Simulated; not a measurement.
# Li, PBE: a self-consistent calculation at fixed positions

Program: an electronic-structure code (development build), plane waves with its own PAW datasets. The cell matches entry 9017801 of the Crystallography Open Database, at 0.972 times its volume per atom.

## Input

Lengths are in Å, energies in eV and positions fractional. Keys for the starting density, mixing and convergence are left out.

```yaml
crystal:
  lattice:
    - [-1.722675, 1.722675, 1.722675]
    - [1.722675, -1.722675, 1.722675]
    - [1.722675, 1.722675, -1.722675]
  atoms:
    - { symbol: Li, position: [0.0, 0.0, 0.0] }
kpoints:
  mp_grid: { grid: [7, 7, 7], shift: [0.0, 0.0, 0.0] }
magnetization:
  spin_polarized: false
scf:
  occupations: { method: fermi_dirac }
  lower_state_search: "off"
hamiltonian:
  pseudopotentials: { kind: paw }
  xc: pbe
basis:
  ecutwfc: 420
```

## Result

- Free energy: -204.6970 eV per cell, -204.6970 eV per atom (its zero depends on the PAW datasets)
- Energy extrapolated to zero smearing: -204.6884 eV per cell
- Valence electrons: 3
- k-points at the start of the run: 20
- Spin: not polarised

Electrons near each atom are the smooth valence density's integral over a sphere (radii in Å: Li 1.40). The spheres may overlap, only waves up to 11 Å⁻¹ are summed, and the values aren't ionic charges.

| Atom | Electrons |
|---|---|
| Li 1 | 2.49 |

Long-wave Fourier components of the smooth valence density, as its integral over the cell times exp(-iG·r), in electrons:

| h k l | d, Å | Re | Im |
|---|---|---|---|
| 1 0 0 | 2.436 | 1.63 | 0.00 |
| 0 0 1 | 2.436 | 1.63 | 0.00 |
| 0 1 0 | 2.436 | 1.63 | 0.00 |
| 0 1 -1 | 2.436 | 1.63 | 0.00 |
| 1 0 -1 | 2.436 | 1.63 | 0.00 |
| 1 -1 0 | 2.436 | 1.63 | 0.00 |
| 1 1 -1 | 1.723 | 1.38 | 0.00 |
| 1 -1 1 | 1.723 | 1.38 | 0.00 |
| 1 -1 -1 | 1.723 | 1.38 | 0.00 |
| 0 1 1 | 1.407 | 1.17 | 0.00 |
| 0 1 -2 | 1.407 | 1.17 | 0.00 |
| 0 2 -1 | 1.407 | 1.17 | 0.00 |
| 1 0 1 | 1.407 | 1.17 | 0.00 |
| 1 0 -2 | 1.407 | 1.17 | 0.00 |

This state isn't known to be the ground state.
